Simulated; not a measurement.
# Mo2Pt4, PBE0: a self-consistent calculation at fixed positions

Program: an electronic-structure code (development build), plane waves with its own PAW datasets. The cell is a known structure type with other elements put in, at an estimated volume. It was generated, and needn't be a real material.

## Input

Lengths are in Å, energies in eV and positions fractional. Keys for the starting density, mixing and convergence are left out.

```yaml
crystal:
  lattice:
    - [0.0, 3.045361, 0.0]
    - [4.18368, -1.52268, 0.0]
    - [-0.692653, 1.52268, -6.208227]
  atoms:
    - { symbol: Mo, position: [0.8452, 0.3922, 0.7018] }
    - { symbol: Mo, position: [0.1548, 0.6078, 0.2982] }
    - { symbol: Pt, position: [0.1665, 0.2568, 0.9688] }
    - { symbol: Pt, position: [0.8785, 0.7432, 0.0312] }
    - { symbol: Pt, position: [0.5933, 0.8021, 0.6067] }
    - { symbol: Pt, position: [0.3979, 0.1979, 0.3933] }
kpoints:
  mp_grid: { grid: [5, 3, 2], shift: [0, 0, 0] }
magnetization:
  spin_polarized: false
scf:
  occupations: { method: fermi_dirac }
hamiltonian:
  pseudopotentials: { kind: paw }
  xc: pbe0
basis:
  ecutwfc: 420
```

## Result

The hybrid ran on the mesh above. Its free energy and density were then corrected to a 6×4×3 mesh, by adding the change that a PBE run showed between the two meshes.

- Free energy: -59996.7571 eV per cell, -9999.4595 eV per atom (its zero depends on the PAW datasets)
- Valence electrons: 100
- k-points at the start of the run: 16
- Spin: not polarised

Electrons near each atom are the smooth valence density's integral over a sphere (radii in Å: Mo 1.40, Pt 1.40). The spheres may overlap, only waves up to 11 Å⁻¹ are summed, and the values aren't ionic charges.

| Atom | Electrons |
|---|---|
| Mo 1 | 13.88 |
| Mo 2 | 13.87 |
| Pt 3 | 18.05 |
| Pt 4 | 18.05 |
| Pt 5 | 17.79 |
| Pt 6 | 17.80 |

Long-wave Fourier components of the smooth valence density, as its integral over the cell times exp(-iG·r), in electrons:

| h k l | d, Å | Re | Im |
|---|---|---|---|
| 0 0 1 | 6.208 | -0.94 | 0.00 |
| 0 1 0 | 4.158 | -8.11 | 0.00 |
| 0 1 -1 | 3.647 | -4.21 | 0.00 |
| 0 1 1 | 3.290 | -2.13 | 0.00 |
| 0 0 2 | 3.104 | 12.7 | 0.00 |
| 1 0 0 | 2.810 | 3.91 | -2.23 |
| 1 -1 1 | 2.810 | 3.89 | -2.23 |
| 1 -1 0 | 2.764 | 7.22 | -1.99 |
| 1 0 1 | 2.764 | 7.22 | -1.99 |
| 0 1 -2 | 2.631 | -10.9 | 0.00 |
| 1 0 -1 | 2.396 | 31.6 | -0.61 |
| 1 -1 2 | 2.396 | 31.5 | -0.61 |
| 0 1 2 | 2.365 | 25.5 | 0.00 |
| 1 -1 -1 | 2.312 | 19.9 | -1.81 |

This state isn't known to be the ground state.
